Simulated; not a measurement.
# Ca2O9RbTa3, PBE: a self-consistent calculation at fixed positions

Program: an electronic-structure code (development build), plane waves with its own PAW datasets. The cell is a crystal's, with a point defect. It was generated, and needn't be a real material.

## Input

Lengths are in Å, energies in eV and positions fractional. Keys for the starting density, mixing and convergence are left out.

```yaml
crystal:
  lattice:
    - [3.909319, 0.004164, 0.005879]
    - [0.004164, 3.904771, 0.000886]
    - [0.022928, 0.003455, 15.288365]
  atoms:
    - { symbol: Ca, position: [0.534956, 0.517141, 0.142797] }
    - { symbol: Ca, position: [0.531379, 0.480226, 0.862152] }
    - { symbol: O, position: [0.027377, 0.968357, 0.409405] }
    - { symbol: O, position: [0.999261, 0.995148, 0.59403] }
    - { symbol: O, position: [0.994851, 0.471587, 0.263311] }
    - { symbol: O, position: [0.466419, 0.020424, 0.256268] }
    - { symbol: O, position: [0.978281, 0.510272, 0.73472] }
    - { symbol: O, position: [0.517047, 0.983948, 0.746959] }
    - { symbol: O, position: [0.00872, 0.513021, 0.002033] }
    - { symbol: O, position: [0.509102, 0.993196, 0.999461] }
    - { symbol: O, position: [0.983261, 0.99859, 0.127976] }
    - { symbol: Rb, position: [0.44892, 0.529908, 0.490523] }
    - { symbol: Ta, position: [0.022704, 0.003023, 0.997328] }
    - { symbol: Ta, position: [0.007762, 0.979743, 0.284467] }
    - { symbol: Ta, position: [0.009985, 0.004754, 0.709791] }
kpoints:
  mp_grid: { grid: [5, 5, 2], shift: [0.5, 0.5, 0.0] }
magnetization:
  spin_polarized: false
scf:
  occupations: { method: fermi_dirac }
  lower_state_search: "off"
hamiltonian:
  pseudopotentials: { kind: paw }
  xc: pbe
basis:
  ecutwfc: 420
```

## Result

- Free energy: -41821.4971 eV per cell, -2788.0998 eV per atom (its zero depends on the PAW datasets)
- Energy extrapolated to zero smearing: -41821.4481 eV per cell
- Valence electrons: 122
- k-points at the start of the run: 26
- Spin: not polarised

Electrons near each atom are the smooth valence density's integral over a sphere (radii in Å: Ca 1.40, O 0.95, Rb 1.40, Ta 1.40). The spheres may overlap, only waves up to 11 Å⁻¹ are summed, and the values aren't ionic charges.

| Atom | Electrons |
|---|---|
| Ca 1 | 8.33 |
| Ca 2 | 8.40 |
| O 3 | 5.63 |
| O 4 | 5.72 |
| O 5 | 5.80 |
| O 6 | 5.81 |
| O 7 | 5.77 |
| O 8 | 5.74 |
| O 9 | 5.81 |
| O 10 | 5.81 |
| O 11 | 5.69 |
| Rb 12 | 7.47 |
| Ta 13 | 11.97 |
| Ta 14 | 11.91 |
| Ta 15 | 11.99 |

Long-wave Fourier components of the smooth valence density, as its integral over the cell times exp(-iG·r), in electrons:

| h k l | d, Å | Re | Im |
|---|---|---|---|
| 0 0 1 | 15.288 | 15.0 | -4.81 |
| 0 0 2 | 7.644 | -11.5 | -5.09 |
| 0 0 3 | 5.096 | 14.7 | -3.19 |
| 1 0 0 | 3.909 | 21.9 | -0.97 |
| 0 1 0 | 3.905 | 21.4 | 2.67 |
| 0 0 4 | 3.822 | 28.1 | 3.64 |
| 1 0 1 | 3.790 | -6.51 | 0.33 |
| 1 0 -1 | 3.785 | -2.25 | 6.80 |
| 0 1 1 | 3.784 | -2.36 | -4.54 |
| 0 1 -1 | 3.783 | -3.52 | 1.20 |
| 1 0 2 | 3.485 | -2.58 | -9.31 |
| 0 1 2 | 3.478 | -4.11 | -3.55 |
| 0 1 -2 | 3.477 | -4.99 | 7.23 |
| 1 0 -2 | 3.476 | -6.10 | 3.26 |

This state isn't known to be the ground state.
